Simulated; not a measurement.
# La4Sb4Au4, r2SCAN: a self-consistent calculation at fixed positions

Program: an electronic-structure code (development build), plane waves with its own PAW datasets. The cell is a known structure type with other elements put in, at an estimated volume, with no exact symmetry. It was generated, and needn't be a real material.

## Input

Lengths are in Å, energies in eV and positions fractional. Keys for the starting density, mixing and convergence are left out.

```yaml
crystal:
  lattice:
    - [2.33871361, 4.04403446, -0.00371347]
    - [-4.68112756, 0.00212992, 0.00077461]
    - [-0.00278737, -0.01381668, 16.81708376]
  atoms:
    - { symbol: La, position: [0.95399, 0.93686, 0.002914] }
    - { symbol: La, position: [0.031947, 0.051838, 0.506187] }
    - { symbol: Sb, position: [0.772309, 0.347202, 0.117454] }
    - { symbol: Sb, position: [0.384811, 0.713672, 0.612585] }
    - { symbol: Sb, position: [0.629834, 0.291439, 0.399722] }
    - { symbol: Sb, position: [0.282619, 0.582588, 0.890734] }
    - { symbol: Au, position: [0.708237, 0.294795, 0.653012] }
    - { symbol: Au, position: [0.421541, 0.648626, 0.140645] }
    - { symbol: Au, position: [0.593158, 0.308619, 0.834459] }
    - { symbol: Au, position: [0.305214, 0.551992, 0.311612] }
    - { symbol: La, position: [0.985084, 0.976635, 0.243525] }
    - { symbol: La, position: [0.03228, 0.941232, 0.722377] }
kpoints:
  mp_grid: { grid: [5, 5, 1], shift: [0.0, 0.0, 0.5] }
magnetization:
  spin_polarized: false
scf:
  occupations: { method: fermi_dirac }
  lower_state_search: "off"
hamiltonian:
  pseudopotentials: { kind: paw }
  xc: r2scan
basis:
  ecutwfc: 500
```

## Result

- Free energy: -103718.8882 eV per cell, -8643.2407 eV per atom (its zero depends on the PAW datasets)
- Energy extrapolated to zero smearing: -103718.8551 eV per cell
- Valence electrons: 180
- k-points at the start of the run: 13
- Spin: not polarised

Electrons near each atom are the smooth valence density's integral over a sphere (radii in Å: La 1.40, Sb 1.40, Au 1.40). The spheres may overlap, only waves up to 11 Å⁻¹ are summed, and the values aren't ionic charges.

| Atom | Electrons |
|---|---|
| La 1 | 8.18 |
| La 2 | 8.21 |
| Sb 3 | 13.37 |
| Sb 4 | 13.46 |
| Sb 5 | 13.21 |
| Sb 6 | 13.23 |
| Au 7 | 18.15 |
| Au 8 | 18.06 |
| Au 9 | 17.93 |
| Au 10 | 18.02 |
| La 11 | 8.34 |
| La 12 | 8.31 |

Long-wave Fourier components of the smooth valence density, as its integral over the cell times exp(-iG·r), in electrons:

| h k l | d, Å | Re | Im |
|---|---|---|---|
| 0 0 1 | 16.817 | 1.35 | 0.08 |
| 0 0 2 | 8.409 | -20.1 | -11.8 |
| 0 0 3 | 5.606 | 0.14 | 4.59 |
| 0 0 4 | 4.204 | -49.7 | -3.14 |
| 0 1 0 | 4.053 | -30.1 | -11.2 |
| 1 -1 0 | 4.050 | -14.5 | 9.53 |
| 1 0 0 | 4.045 | -26.6 | 2.28 |
| 0 1 -1 | 3.941 | -21.6 | -0.95 |
| 0 1 1 | 3.940 | 3.06 | 17.8 |
| 1 -1 -1 | 3.939 | -18.8 | 15.5 |
| 1 -1 1 | 3.937 | 28.3 | -6.44 |
| 1 0 -1 | 3.934 | 11.4 | 1.26 |
| 1 0 1 | 3.932 | -9.98 | -3.68 |
| 0 1 -2 | 3.652 | -2.29 | 9.52 |

This state isn't known to be the ground state.
